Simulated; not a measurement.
# Gd4N4, PBE: a self-consistent calculation at fixed positions

Program: an electronic-structure code (development build), plane waves with its own PAW datasets. The cell is strained, with displaced atoms. It was generated, and needn't be a real material.

## Input

Lengths are in Å, energies in eV and positions fractional. Keys for the starting density, mixing and convergence are left out.

```yaml
crystal:
  lattice:
    - [-2.690703, 2.522801, 5.105095]
    - [2.648464, -2.416803, 5.030976]
    - [2.683499, 2.483718, 0.01594]
  atoms:
    - { symbol: Gd, position: [0.038607, 0.994597, 0.998145] }
    - { symbol: Gd, position: [0.022539, 0.488409, 0.51098] }
    - { symbol: Gd, position: [0.489874, 0.99293, 0.505403] }
    - { symbol: Gd, position: [0.521645, 0.506349, 0.021503] }
    - { symbol: "N", position: [0.248597, 0.251849, 0.981562] }
    - { symbol: "N", position: [0.236086, 0.760357, 0.489887] }
    - { symbol: "N", position: [0.74503, 0.284884, 0.467135] }
    - { symbol: "N", position: [0.72969, 0.770926, 0.003397] }
kpoints:
  mp_grid: { grid: [3, 3, 5], shift: [0.5, 0.5, 0.5] }
magnetization:
  spin_polarized: false
scf:
  occupations: { method: fermi_dirac }
  lower_state_search: "off"
hamiltonian:
  pseudopotentials: { kind: paw }
  xc: pbe
basis:
  ecutwfc: 420
```

## Result

- Free energy: -38846.8967 eV per cell, -4855.8621 eV per atom (its zero depends on the PAW datasets)
- Energy extrapolated to zero smearing: -38845.3772 eV per cell
- Valence electrons: 92
- k-points at the start of the run: 23
- Spin: not polarised

Electrons near each atom are the smooth valence density's integral over a sphere (radii in Å: Gd 1.40, N 1.02). The spheres may overlap, only waves up to 11 Å⁻¹ are summed, and the values aren't ionic charges.

| Atom | Electrons |
|---|---|
| Gd 1 | 15.90 |
| Gd 2 | 15.88 |
| Gd 3 | 15.87 |
| Gd 4 | 15.93 |
| N 5 | 4.75 |
| N 6 | 4.75 |
| N 7 | 4.69 |
| N 8 | 4.67 |

Long-wave Fourier components of the smooth valence density, as its integral over the cell times exp(-iG·r), in electrons:

| h k l | d, Å | Re | Im |
|---|---|---|---|
| 1 0 0 | 5.957 | -0.73 | -4.73 |
| 0 1 0 | 5.839 | -0.12 | 0.76 |
| 1 1 0 | 5.067 | -0.50 | -6.83 |
| 0 0 1 | 3.645 | 0.00 | -0.96 |
| 1 -1 0 | 3.625 | -0.19 | -2.63 |
| 1 0 -1 | 3.193 | -2.10 | -0.86 |
| 0 1 1 | 3.192 | 1.16 | 2.31 |
| 2 1 0 | 3.087 | 0.90 | 2.70 |
| 1 2 0 | 3.038 | -1.49 | -0.80 |
| 1 0 1 | 3.032 | 0.70 | 3.02 |
| 0 1 -1 | 3.002 | 0.92 | -0.41 |
| 2 0 0 | 2.978 | 26.0 | -11.1 |
| 1 1 1 | 2.973 | 27.1 | -6.59 |
| 1 1 -1 | 2.945 | 27.6 | 0.60 |

This state isn't known to be the ground state.
